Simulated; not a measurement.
# ErCr, PBE +U: a self-consistent calculation at fixed positions

Program: an electronic-structure code (development build), plane waves with its own PAW datasets. The cell is a known structure type with other elements put in, at an estimated volume. It was generated, and needn't be a real material.

## Input

Lengths are in Å, energies in eV and positions fractional. Keys for the starting density, mixing and convergence are left out.

```yaml
crystal:
  lattice:
    - [3.69223119, 0.0, 0.0]
    - [0.0, 3.69223119, 0.0]
    - [0.0, 0.0, 3.69223119]
  atoms:
    - { symbol: Er, position: [0.5, 0.5, 0.5], spin: 0.37 }
    - { symbol: Cr, position: [0.0, 0.0, 0.0], spin: 4.0 }
kpoints:
  mp_grid: { grid: [5, 5, 5], shift: [0.5, 0.5, 0.5] }
magnetization:
  spin_polarized: true
scf:
  occupations: { method: fermi_dirac }
hamiltonian:
  pseudopotentials: { kind: paw }
  xc: pbe
  hubbard:
    projectors: all-electron-ortho-atomic
    sites: [{ species: Cr, l: d, u_eff: 2.42 }]
basis:
  ecutwfc: 420
```

## Result

- Free energy: -15463.1721 eV per cell, -7731.5861 eV per atom (its zero depends on the PAW datasets)
- Valence electrons: 36
- Spin: collinear
- Total spin moment of the cell: about 2.0 μB

Electrons near each atom are the smooth valence density's integral over a sphere (radii in Å: Er 1.40, Cr 1.40). The spheres may overlap, only waves up to 11 Å⁻¹ are summed, and the values aren't ionic charges. The spin moments are the program's own, from other spheres that don't overlap.

| Atom | Electrons | Spin moment, μB |
|---|---|---|
| Er 1 | 19.91 | -2.55 |
| Cr 2 | 12.96 | 4.19 |

Eigenvalues of the Hubbard occupation matrices (spin up; spin down):

- Cr 2 3d: 0.91 0.91 0.95 0.95 0.95; 0.03 0.03 0.03 0.06 0.06

Long-wave Fourier components of the smooth valence density, as its integral over the cell times exp(-iG·r), in electrons:

| h k l | d, Å | Re | Im |
|---|---|---|---|
| 0 0 1 | 3.692 | -5.67 | 0.00 |
| 0 1 0 | 3.692 | -5.67 | 0.00 |
| 1 0 0 | 3.692 | -5.67 | 0.00 |
| 0 1 1 | 2.611 | 21.6 | 0.00 |
| 0 1 -1 | 2.611 | 21.6 | 0.00 |
| 1 0 1 | 2.611 | 21.6 | 0.00 |
| 1 0 -1 | 2.611 | 21.6 | 0.00 |
| 1 1 0 | 2.611 | 21.6 | 0.00 |
| 1 -1 0 | 2.611 | 21.6 | 0.00 |
| 1 1 1 | 2.132 | -3.88 | 0.00 |
| 1 1 -1 | 2.132 | -3.88 | 0.00 |
| 1 -1 1 | 2.132 | -3.88 | 0.00 |
| 1 -1 -1 | 2.132 | -3.88 | 0.00 |
| 0 0 2 | 1.846 | 15.5 | 0.00 |

This state isn't known to be the ground state. An open f shell has many self-consistent states, and a run often ends in a higher one.
